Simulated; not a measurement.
# Cl3Ag3Ca3, r2SCAN: a self-consistent calculation at fixed positions

Program: an electronic-structure code (development build), plane waves with its own PAW datasets. The cell is a known structure type with other elements put in, at an estimated volume. It was generated, and needn't be a real material.

## Input

Lengths are in Å, energies in eV and positions fractional. Keys for the starting density, mixing and convergence are left out.

```yaml
crystal:
  lattice:
    - [7.390868, 0.0, 0.0]
    - [-3.695434, 6.400681, 0.0]
    - [0.0, 0.0, 4.378919]
  atoms:
    - { symbol: Cl, position: [0.3333, 0.6667, 0.0] }
    - { symbol: Cl, position: [0.6667, 0.3333, 0.0] }
    - { symbol: Ag, position: [0.2505, 0.0, 0.0] }
    - { symbol: Ag, position: [0.7495, 0.7495, 0.0] }
    - { symbol: Ag, position: [0.0, 0.2505, 0.0] }
    - { symbol: Ca, position: [0.5871, 0.0, 0.5] }
    - { symbol: Ca, position: [0.4129, 0.4129, 0.5] }
    - { symbol: Ca, position: [0.0, 0.5871, 0.5] }
    - { symbol: Cl, position: [0.0, 0.0, 0.5] }
kpoints:
  mp_grid: { grid: [3, 3, 4], shift: [0.0, 0.0, 0.0] }
magnetization:
  spin_polarized: false
scf:
  occupations: { method: fermi_dirac }
  lower_state_search: "off"
hamiltonian:
  pseudopotentials: { kind: paw }
  xc: r2scan
basis:
  ecutwfc: 500
```

## Result

- Free energy: -31532.5769 eV per cell, -3503.6197 eV per atom (its zero depends on the PAW datasets)
- Energy extrapolated to zero smearing: -31532.4950 eV per cell
- Valence electrons: 108
- k-points at the start of the run: 12
- Spin: not polarised

Electrons near each atom are the smooth valence density's integral over a sphere (radii in Å: Cl 1.28, Ag 1.40, Ca 1.40). The spheres may overlap, only waves up to 11 Å⁻¹ are summed, and the values aren't ionic charges.

| Atom | Electrons |
|---|---|
| Cl 1 | 6.24 |
| Cl 2 | 6.24 |
| Ag 3 | 18.05 |
| Ag 4 | 18.05 |
| Ag 5 | 18.05 |
| Ca 6 | 8.33 |
| Ca 7 | 8.33 |
| Ca 8 | 8.33 |
| Cl 9 | 6.23 |

Long-wave Fourier components of the smooth valence density, as its integral over the cell times exp(-iG·r), in electrons:

| h k l | d, Å | Re | Im |
|---|---|---|---|
| 1 0 0 | 6.401 | 11.3 | 0.00 |
| 0 1 0 | 6.401 | 11.3 | 0.00 |
| 1 -1 0 | 6.401 | 11.3 | 0.00 |
| 0 0 1 | 4.379 | 30.3 | 0.00 |
| 1 1 0 | 3.695 | -9.51 | -16.7 |
| 2 -1 0 | 3.695 | -9.51 | 16.7 |
| 1 -2 0 | 3.695 | -9.51 | -16.7 |
| 1 0 1 | 3.614 | 9.86 | 0.00 |
| 1 0 -1 | 3.614 | 9.86 | 0.00 |
| 0 1 1 | 3.614 | 9.86 | 0.00 |
| 0 1 -1 | 3.614 | 9.86 | 0.00 |
| 1 -1 1 | 3.614 | 9.85 | 0.00 |
| 1 -1 -1 | 3.614 | 9.85 | 0.00 |
| 2 0 0 | 3.200 | -2.01 | 0.00 |

This state isn't known to be the ground state.
